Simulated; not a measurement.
# La3Rb3O6, PBE: a self-consistent calculation at fixed positions

Program: an electronic-structure code (development build), plane waves with its own PAW datasets. The cell is a slab in vacuum. It was generated, and needn't be a real material.

## Input

Lengths are in Å, energies in eV and positions fractional. Keys for the starting density, mixing and convergence are left out.

```yaml
crystal:
  lattice:
    - [3.798002, 0.0, 0.0]
    - [-1.900466, 6.739567, 0.0]
    - [0.0, 0.0, 20.918753]
  atoms:
    - { symbol: La, position: [0.9045, 0.438306, 0.131794] }
    - { symbol: La, position: [0.340959, 0.353446, 0.288143] }
    - { symbol: La, position: [0.828581, 0.269602, 0.445893] }
    - { symbol: Rb, position: [0.162798, 0.965818, 0.053844] }
    - { symbol: Rb, position: [0.626589, 0.892489, 0.211329] }
    - { symbol: Rb, position: [0.093376, 0.816924, 0.366467] }
    - { symbol: O, position: [0.484473, 0.611714, 0.086888] }
    - { symbol: O, position: [0.942301, 0.530699, 0.245073] }
    - { symbol: O, position: [0.407197, 0.453599, 0.398373] }
    - { symbol: O, position: [0.848503, 0.330654, 0.021437] }
    - { symbol: O, position: [0.304812, 0.247605, 0.176158] }
    - { symbol: O, position: [0.750327, 0.167298, 0.33264] }
kpoints:
  mp_grid: { grid: [5, 3, 1], shift: [0.0, 0.0, 0.0] }
magnetization:
  spin_polarized: false
scf:
  occupations: { method: fermi_dirac }
  lower_state_search: "off"
hamiltonian:
  pseudopotentials: { kind: paw }
  xc: pbe
basis:
  ecutwfc: 420
```

## Result

- Free energy: -31965.0635 eV per cell, -2663.7553 eV per atom (its zero depends on the PAW datasets)
- Energy extrapolated to zero smearing: -31964.9016 eV per cell
- Valence electrons: 96
- k-points at the start of the run: 8
- Spin: not polarised

Electrons near each atom are the smooth valence density's integral over a sphere (radii in Å: La 1.40, Rb 1.40, O 0.95). The spheres may overlap, only waves up to 11 Å⁻¹ are summed, and the values aren't ionic charges.

| Atom | Electrons |
|---|---|
| La 1 | 8.30 |
| La 2 | 8.33 |
| La 3 | 8.17 |
| Rb 4 | 7.45 |
| Rb 5 | 7.47 |
| Rb 6 | 7.47 |
| O 7 | 5.51 |
| O 8 | 5.62 |
| O 9 | 5.59 |
| O 10 | 5.33 |
| O 11 | 5.60 |
| O 12 | 5.60 |

Long-wave Fourier components of the smooth valence density, as its integral over the cell times exp(-iG·r), in electrons:

| h k l | d, Å | Re | Im |
|---|---|---|---|
| 0 0 1 | 20.919 | 5.47 | -63.9 |
| 0 0 2 | 10.459 | -6.01 | -1.06 |
| 0 0 3 | 6.973 | 5.87 | -18.1 |
| 0 1 0 | 6.740 | -14.1 | -18.6 |
| 0 1 1 | 6.415 | -11.1 | 15.0 |
| 0 1 -1 | 6.415 | 9.08 | -5.51 |
| 0 1 2 | 5.665 | 7.13 | 0.48 |
| 0 1 -2 | 5.665 | -2.72 | -4.75 |
| 0 0 4 | 5.230 | -4.70 | -3.06 |
| 0 1 3 | 4.846 | 2.41 | 3.33 |
| 0 1 -3 | 4.846 | 5.47 | -3.22 |
| 0 0 5 | 4.184 | 5.80 | -8.21 |
| 0 1 4 | 4.132 | 6.78 | -6.53 |
| 0 1 -4 | 4.132 | -1.48 | -2.31 |

This state isn't known to be the ground state.
